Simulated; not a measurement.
# Sn4Mn7, RPBE: a self-consistent calculation at fixed positions

Program: an electronic-structure code (development build), plane waves with its own PAW datasets. The cell is a crystal's, with a point defect. It was generated, and needn't be a real material.

## Input

Lengths are in Å, energies in eV and positions fractional. Keys for the starting density, mixing and convergence are left out.

```yaml
crystal:
  lattice:
    - [4.430831, -0.092878, -5.692169]
    - [-2.193264, 3.860738, 0.081713]
    - [4.451414, 0.155919, 5.708563]
  atoms:
    - { symbol: Sn, position: [0.044584, 0.656832, 0.293683] }
    - { symbol: Sn, position: [0.534732, 0.660537, 0.791804] }
    - { symbol: Sn, position: [0.476979, 0.359105, 0.213742] }
    - { symbol: Sn, position: [0.961551, 0.337939, 0.701794] }
    - { symbol: Mn, position: [0.295657, 0.64363, 0.045381] }
    - { symbol: Mn, position: [0.792009, 0.649753, 0.551334] }
    - { symbol: Mn, position: [0.217568, 0.348001, 0.461122] }
    - { symbol: Mn, position: [0.712226, 0.340982, 0.956394] }
    - { symbol: Mn, position: [0.00707, 0.012036, 0.003163] }
    - { symbol: Mn, position: [0.487991, 0.003718, 0.496138] }
    - { symbol: Mn, position: [0.247001, 0.997657, 0.743743] }
kpoints:
  mp_grid: { grid: [3, 5, 3], shift: [0.5, 0.5, 0.5] }
magnetization:
  spin_polarized: false
scf:
  occupations: { method: fermi_dirac }
  lower_state_search: "off"
hamiltonian:
  pseudopotentials: { kind: paw }
  xc: rpbe
basis:
  ecutwfc: 420
```

## Result

- Free energy: -51446.4649 eV per cell, -4676.9514 eV per atom (its zero depends on the PAW datasets)
- Energy extrapolated to zero smearing: -51445.8922 eV per cell
- Valence electrons: 161
- k-points at the start of the run: 23
- Spin: not polarised

Electrons near each atom are the smooth valence density's integral over a sphere (radii in Å: Sn 1.40, Mn 1.40). The spheres may overlap, only waves up to 11 Å⁻¹ are summed, and the values aren't ionic charges.

| Atom | Electrons |
|---|---|
| Sn 1 | 12.43 |
| Sn 2 | 12.46 |
| Sn 3 | 12.43 |
| Sn 4 | 12.45 |
| Mn 5 | 14.48 |
| Mn 6 | 14.51 |
| Mn 7 | 14.53 |
| Mn 8 | 14.43 |
| Mn 9 | 14.17 |
| Mn 10 | 14.23 |
| Mn 11 | 14.26 |

Long-wave Fourier components of the smooth valence density, as its integral over the cell times exp(-iG·r), in electrons:

| h k l | d, Å | Re | Im |
|---|---|---|---|
| 0 0 1 | 6.484 | -1.52 | 13.8 |
| 1 0 0 | 6.337 | -0.88 | -14.9 |
| 1 0 -1 | 5.696 | 13.0 | 0.69 |
| 1 -1 0 | 4.186 | 0.28 | -11.6 |
| 0 1 -1 | 4.085 | -0.38 | -12.9 |
| 1 0 1 | 3.876 | -6.80 | 2.81 |
| 0 1 0 | 3.873 | -14.1 | -1.25 |
| 1 -1 1 | 3.830 | -2.01 | 3.73 |
| 1 0 -2 | 3.444 | -0.03 | 11.1 |
| 2 0 -1 | 3.377 | 2.44 | 9.24 |
| 1 -1 -1 | 3.271 | 4.20 | 2.85 |
| 0 0 2 | 3.242 | 17.7 | -2.30 |
| 2 -1 0 | 3.206 | 19.8 | -0.75 |
| 2 0 0 | 3.168 | 3.36 | 0.62 |

This state isn't known to be the ground state.
